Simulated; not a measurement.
# Cl7Ru2Cs3, a composed functional: a self-consistent calculation at fixed positions

Program: an electronic-structure code (development build), plane waves with its own PAW datasets. The cell is a known structure type with other elements put in, at an estimated volume. It was generated, and needn't be a real material.

## Input

Lengths are in Å, energies in eV and positions fractional. Keys for the starting density, mixing and convergence are left out.

```yaml
crystal:
  lattice:
    - [0.0, 4.978709, 0.0]
    - [4.978709, 0.0, 0.0]
    - [2.489355, 2.489355, -12.964361]
  atoms:
    - { symbol: Cl, position: [0.5, 0.5, 0.0] }
    - { symbol: Cl, position: [0.6002, 0.1002, 0.7996] }
    - { symbol: Cl, position: [0.1002, 0.6002, 0.7996] }
    - { symbol: Cl, position: [0.3998, 0.8998, 0.2004] }
    - { symbol: Cl, position: [0.8998, 0.3998, 0.2004] }
    - { symbol: Ru, position: [0.4021, 0.4021, 0.1958] }
    - { symbol: Ru, position: [0.5979, 0.5979, 0.8042] }
    - { symbol: Cs, position: [0.1899, 0.1899, 0.6202] }
    - { symbol: Cs, position: [0.8101, 0.8101, 0.3798] }
    - { symbol: Cl, position: [0.3091, 0.3091, 0.3818] }
    - { symbol: Cl, position: [0.6909, 0.6909, 0.6182] }
    - { symbol: Cs, position: [0.0, 0.0, 0.0] }
kpoints:
  mp_grid: { grid: [4, 4, 2], shift: [0.5, 0.5, 0.0] }
magnetization:
  spin_polarized: false
scf:
  occupations: { method: cold, width: 0.0378 }
  lower_state_search: "off"
hamiltonian:
  pseudopotentials: { kind: paw }
  xc: { exchange: r2scan, correlation: pbesol }
basis:
  ecutwfc: 500
```

## Result

- Free energy: -36507.3203 eV per cell, -3042.2767 eV per atom (its zero depends on the PAW datasets)
- Energy extrapolated to zero smearing: -36507.3203 eV per cell
- Valence electrons: 108
- k-points at the start of the run: 12
- Spin: not polarised

Electrons near each atom are the smooth valence density's integral over a sphere (radii in Å: Cl 1.28, Ru 1.40, Cs 1.40). The spheres may overlap, only waves up to 11 Å⁻¹ are summed, and the values aren't ionic charges.

| Atom | Electrons |
|---|---|
| Cl 1 | 6.29 |
| Cl 2 | 6.31 |
| Cl 3 | 6.31 |
| Cl 4 | 6.31 |
| Cl 5 | 6.31 |
| Ru 6 | 14.83 |
| Ru 7 | 14.83 |
| Cs 8 | 6.72 |
| Cs 9 | 6.72 |
| Cl 10 | 6.30 |
| Cl 11 | 6.30 |
| Cs 12 | 6.70 |

Long-wave Fourier components of the smooth valence density, as its integral over the cell times exp(-iG·r), in electrons:

| h k l | d, Å | Re | Im |
|---|---|---|---|
| 0 0 1 | 12.964 | 11.7 | 0.00 |
| 0 0 2 | 6.482 | -26.9 | 0.00 |
| 0 1 0 | 4.889 | -20.6 | 0.00 |
| 0 1 1 | 4.889 | -20.6 | 0.00 |
| 1 0 0 | 4.889 | -20.6 | 0.00 |
| 1 0 1 | 4.889 | -20.6 | 0.00 |
| 0 0 3 | 4.322 | -14.0 | 0.00 |
| 0 1 2 | 4.314 | 6.57 | 0.00 |
| 1 0 2 | 4.314 | 6.57 | 0.00 |
| 0 1 -1 | 4.314 | 6.57 | 0.00 |
| 1 0 -1 | 4.314 | 6.57 | 0.00 |
| 0 1 3 | 3.591 | 20.8 | 0.00 |
| 0 1 -2 | 3.591 | 20.8 | 0.00 |
| 1 0 3 | 3.591 | 20.8 | 0.00 |

This state isn't known to be the ground state.
